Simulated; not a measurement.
# WSr2O6B, r2SCAN +U: a self-consistent calculation at fixed positions

Program: an electronic-structure code (development build), plane waves with its own PAW datasets. The cell is a known structure type with other elements put in, then strained and with its atoms displaced. It was generated, and needn't be a real material.

## Input

Lengths are in Å, energies in eV and positions fractional. Keys for the starting density, mixing and convergence are left out.

```yaml
crystal:
  lattice:
    - [0.027885, 3.91224, 3.920147]
    - [3.917748, 0.019389, 3.928642]
    - [3.919847, 3.922836, 0.017289]
  atoms:
    - { symbol: W, position: [0.991268, 0.010892, 0.013795], spin: 1.0 }
    - { symbol: Sr, position: [0.282979, 0.249233, 0.232482] }
    - { symbol: Sr, position: [0.724605, 0.764991, 0.744132] }
    - { symbol: O, position: [0.75273, 0.238919, 0.24237] }
    - { symbol: O, position: [0.221778, 0.754531, 0.277326] }
    - { symbol: O, position: [0.31079, 0.723826, 0.72048] }
    - { symbol: O, position: [0.800589, 0.238763, 0.707831] }
    - { symbol: O, position: [0.230194, 0.231669, 0.759675] }
    - { symbol: O, position: [0.776006, 0.750684, 0.211495] }
    - { symbol: B, position: [0.515219, 0.497863, 0.456583] }
kpoints:
  mp_grid: { grid: [4, 4, 4], shift: [0.0, 0.0, 0.0] }
magnetization:
  spin_polarized: true
scf:
  occupations: { method: fermi_dirac, width: 0.0184 }
hamiltonian:
  pseudopotentials: { kind: paw }
  xc: r2scan
  hubbard:
    projectors: all-electron-ortho-atomic
    sites: [{ species: W, l: d, u_eff: 0.93 }]
    double_counting: amf
basis:
  ecutwfc: 500
```

## Result

- Free energy: -21080.5360 eV per cell, -2108.0536 eV per atom (its zero depends on the PAW datasets)
- Energy extrapolated to zero smearing: -21080.5352 eV per cell
- Valence electrons: 73
- k-points at the start of the run: 36
- Spin: collinear
- Total spin moment of the cell: about 0.9 μB

Electrons near each atom are the smooth valence density's integral over a sphere (radii in Å: W 1.40, Sr 1.40, O 0.95, B 1.15). The spheres may overlap, only waves up to 11 Å⁻¹ are summed, and the values aren't ionic charges. The spin moments are the program's own, from other spheres that don't overlap.

| Atom | Electrons | Spin moment, μB |
|---|---|---|
| W 1 | 13.84 | 0.23 |
| Sr 2 | 8.04 | 0.00 |
| Sr 3 | 8.06 | 0.00 |
| O 4 | 5.87 | 0.05 |
| O 5 | 5.76 | 0.03 |
| O 6 | 5.65 | 0.02 |
| O 7 | 5.71 | 0.01 |
| O 8 | 5.82 | 0.01 |
| O 9 | 5.77 | 0.00 |
| B 10 | 2.17 | 0.14 |

Eigenvalues of the Hubbard occupation matrices (spin up; spin down):

- W 1 5d: 0.35 0.36 0.39 0.41 0.75; 0.31 0.34 0.34 0.36 0.39

Long-wave Fourier components of the smooth valence density, as its integral over the cell times exp(-iG·r), in electrons:

| h k l | d, Å | Re | Im |
|---|---|---|---|
| 1 1 1 | 4.539 | 10.5 | -1.03 |
| 0 0 1 | 4.513 | 7.20 | -1.13 |
| 0 1 0 | 4.509 | 9.48 | -0.66 |
| 1 0 0 | 4.496 | 7.95 | 0.86 |
| 1 1 0 | 3.916 | 8.94 | -1.13 |
| 1 0 1 | 3.908 | 8.76 | -0.51 |
| 0 1 1 | 3.905 | 8.48 | -1.56 |
| 1 2 1 | 2.774 | 7.42 | -3.98 |
| 1 1 2 | 2.773 | 7.10 | -0.07 |
| 2 1 1 | 2.769 | 6.90 | -2.04 |
| 0 1 -1 | 2.763 | 7.42 | -0.56 |
| 1 0 -1 | 2.756 | 6.88 | 2.44 |
| 1 -1 0 | 2.752 | 7.82 | 3.61 |
| 2 2 1 | 2.368 | 4.10 | -1.10 |

This state isn't known to be the ground state.
